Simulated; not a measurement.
# S4Nd2Li2, PBE: a self-consistent calculation at fixed positions

Program: an electronic-structure code (development build), plane waves with its own PAW datasets. The cell is a known structure type with other elements put in, at an estimated volume. It was generated, and needn't be a real material.

## Input

Lengths are in Å, energies in eV and positions fractional. Keys for the starting density, mixing and convergence are left out.

```yaml
crystal:
  lattice:
    - [1.91745096, 3.32112253, 0.0]
    - [5.75235289, -3.32112253, 0.0]
    - [-1.91745096, 1.10704051, 6.53862557]
  atoms:
    - { symbol: S, position: [0.0, 0.26, 0.78] }
    - { symbol: S, position: [0.5, 0.76, 0.78] }
    - { symbol: S, position: [0.0, 0.74, 0.22] }
    - { symbol: S, position: [0.5, 0.24, 0.22] }
    - { symbol: Nd, position: [0.0, 0.0, 0.0], spin: 3.0 }
    - { symbol: Nd, position: [0.5, 0.5, 0.0], spin: 3.0 }
    - { symbol: Li, position: [0.0, 0.5, 0.5] }
    - { symbol: Li, position: [0.5, 0.0, 0.5] }
kpoints:
  mp_grid: { grid: [5, 3, 3], shift: [0.5, 0.5, 0.0] }
magnetization:
  spin_polarized: true
scf:
  occupations: { method: fermi_dirac, width: 0.0379 }
hamiltonian:
  pseudopotentials: { kind: paw }
  xc: pbe
basis:
  ecutwfc: 420
```

## Result

- Free energy: -18692.4176 eV per cell, -2336.5522 eV per atom (its zero depends on the PAW datasets)
- Energy extrapolated to zero smearing: -18692.4174 eV per cell
- Valence electrons: 58
- k-points at the start of the run: 23 (the crystal's symmetry wasn't imposed)
- Spin: collinear
- Total spin moment of the cell: about 6.0 μB

Electrons near each atom are the smooth valence density's integral over a sphere (radii in Å: S 1.32, Nd 1.40, Li 1.40). The spheres may overlap, only waves up to 11 Å⁻¹ are summed, and the values aren't ionic charges. The spin moments are the program's own, from other spheres that don't overlap.

| Atom | Electrons | Spin moment, μB |
|---|---|---|
| S 1 | 5.49 | -0.04 |
| S 2 | 5.49 | -0.04 |
| S 3 | 5.49 | -0.04 |
| S 4 | 5.49 | -0.04 |
| Nd 5 | 11.77 | 2.94 |
| Nd 6 | 11.77 | 2.94 |
| Li 7 | 2.38 | 0.00 |
| Li 8 | 2.38 | 0.00 |

Long-wave Fourier components of the smooth valence density, as its integral over the cell times exp(-iG·r), in electrons:

| h k l | d, Å | Re | Im |
|---|---|---|---|
| 0 0 1 | 6.539 | 22.0 | 0.00 |
| 1 -1 0 | 3.275 | 9.98 | 0.00 |
| 0 2 -1 | 3.275 | 9.98 | 0.00 |
| 1 1 0 | 3.275 | 9.98 | 0.00 |
| 0 0 2 | 3.269 | 6.89 | 0.00 |
| 0 2 0 | 3.146 | 6.06 | 0.00 |
| 1 1 -1 | 3.146 | 6.06 | 0.00 |
| 1 -1 1 | 3.146 | 6.06 | 0.00 |
| 1 -1 -1 | 2.750 | 24.0 | 0.00 |
| 0 2 -2 | 2.750 | 24.0 | 0.00 |
| 1 1 1 | 2.750 | 24.0 | 0.00 |
| 0 2 1 | 2.535 | 4.58 | 0.00 |
| 1 1 -2 | 2.535 | 4.58 | 0.00 |
| 1 -1 2 | 2.535 | 4.58 | 0.00 |

This state isn't known to be the ground state. An open f shell has many self-consistent states, and a run often ends in a higher one.
